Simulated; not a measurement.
# Ba2YCu3O7, r2SCAN: a self-consistent calculation at fixed positions

Program: an electronic-structure code (development build), plane waves with its own PAW datasets. The cell matches entry 1001457 of the Crystallography Open Database, at 1.015 times its volume per atom.

## Input

Lengths are in Å, energies in eV and positions fractional. Keys for the starting density, mixing and convergence are left out.

```yaml
crystal:
  lattice:
    - [3.83938728, 0.0, 0.0]
    - [0.0, 3.90420445, 0.0]
    - [0.0, 0.0, 11.73311366]
  atoms:
    - { symbol: Ba, position: [0.5, 0.5, 0.1841] }
    - { symbol: Ba, position: [0.5, 0.5, 0.8159] }
    - { symbol: "Y", position: [0.5, 0.5, 0.5] }
    - { symbol: Cu, position: [0.0, 0.0, 0.0], spin: -1.0 }
    - { symbol: Cu, position: [0.0, 0.0, 0.3549], spin: 1.0 }
    - { symbol: Cu, position: [0.0, 0.0, 0.6451], spin: 1.0 }
    - { symbol: O, position: [0.0, 0.0, 0.1581] }
    - { symbol: O, position: [0.0, 0.0, 0.8419] }
    - { symbol: O, position: [0.5, 0.0, 0.3779] }
    - { symbol: O, position: [0.5, 0.0, 0.6221] }
    - { symbol: O, position: [0.0, 0.5, 0.3777] }
    - { symbol: O, position: [0.0, 0.5, 0.6223] }
    - { symbol: O, position: [0.0, 0.5, 0.0] }
kpoints:
  mp_grid: { grid: [5, 5, 2], shift: [0.0, 0.5, 0.5] }
magnetization:
  spin_polarized: true
scf:
  occupations: { method: fermi_dirac }
  lower_state_search: "off"
hamiltonian:
  pseudopotentials: { kind: paw }
  xc: r2scan
basis:
  ecutwfc: 500
```

## Result

- Free energy: -39670.9323 eV per cell, -3051.6102 eV per atom (its zero depends on the PAW datasets)
- Valence electrons: 130
- Spin: collinear
- Total spin moment of the cell: about -0.2 μB

Electrons near each atom are the smooth valence density's integral over a sphere (radii in Å: Ba 1.40, Y 1.40, Cu 1.40, O 0.95). The spheres may overlap, only waves up to 11 Å⁻¹ are summed, and the values aren't ionic charges. The spin moments are the program's own, from other spheres that don't overlap.

| Atom | Electrons | Spin moment, μB |
|---|---|---|
| Ba 1 | 7.37 | 0.00 |
| Ba 2 | 7.37 | 0.00 |
| Y 3 | 8.88 | 0.00 |
| Cu 4 | 19.31 | -0.11 |
| Cu 5 | 19.06 | 0.00 |
| Cu 6 | 19.06 | 0.00 |
| O 7 | 5.66 | -0.01 |
| O 8 | 5.66 | -0.01 |
| O 9 | 5.72 | 0.00 |
| O 10 | 5.72 | 0.00 |
| O 11 | 5.71 | 0.00 |
| O 12 | 5.71 | 0.00 |
| O 13 | 5.63 | -0.02 |

Long-wave Fourier components of the smooth valence density, as its integral over the cell times exp(-iG·r), in electrons:

| h k l | d, Å | Re | Im |
|---|---|---|---|
| 0 0 1 | 11.733 | -11.7 | 0.00 |
| 0 0 2 | 5.867 | 9.32 | 0.00 |
| 0 0 3 | 3.911 | 37.3 | 0.00 |
| 0 1 0 | 3.904 | 35.8 | 0.00 |
| 1 0 0 | 3.839 | 46.3 | 0.00 |
| 0 1 1 | 3.704 | -0.49 | 0.00 |
| 0 1 -1 | 3.704 | -0.49 | 0.00 |
| 1 0 1 | 3.649 | 9.69 | 0.00 |
| 1 0 -1 | 3.649 | 9.69 | 0.00 |
| 0 1 2 | 3.250 | -1.56 | 0.00 |
| 0 1 -2 | 3.250 | -1.56 | 0.00 |
| 1 0 2 | 3.213 | 7.87 | 0.00 |
| 1 0 -2 | 3.213 | 7.87 | 0.00 |
| 0 0 4 | 2.933 | -25.7 | 0.00 |

This state isn't known to be the ground state.
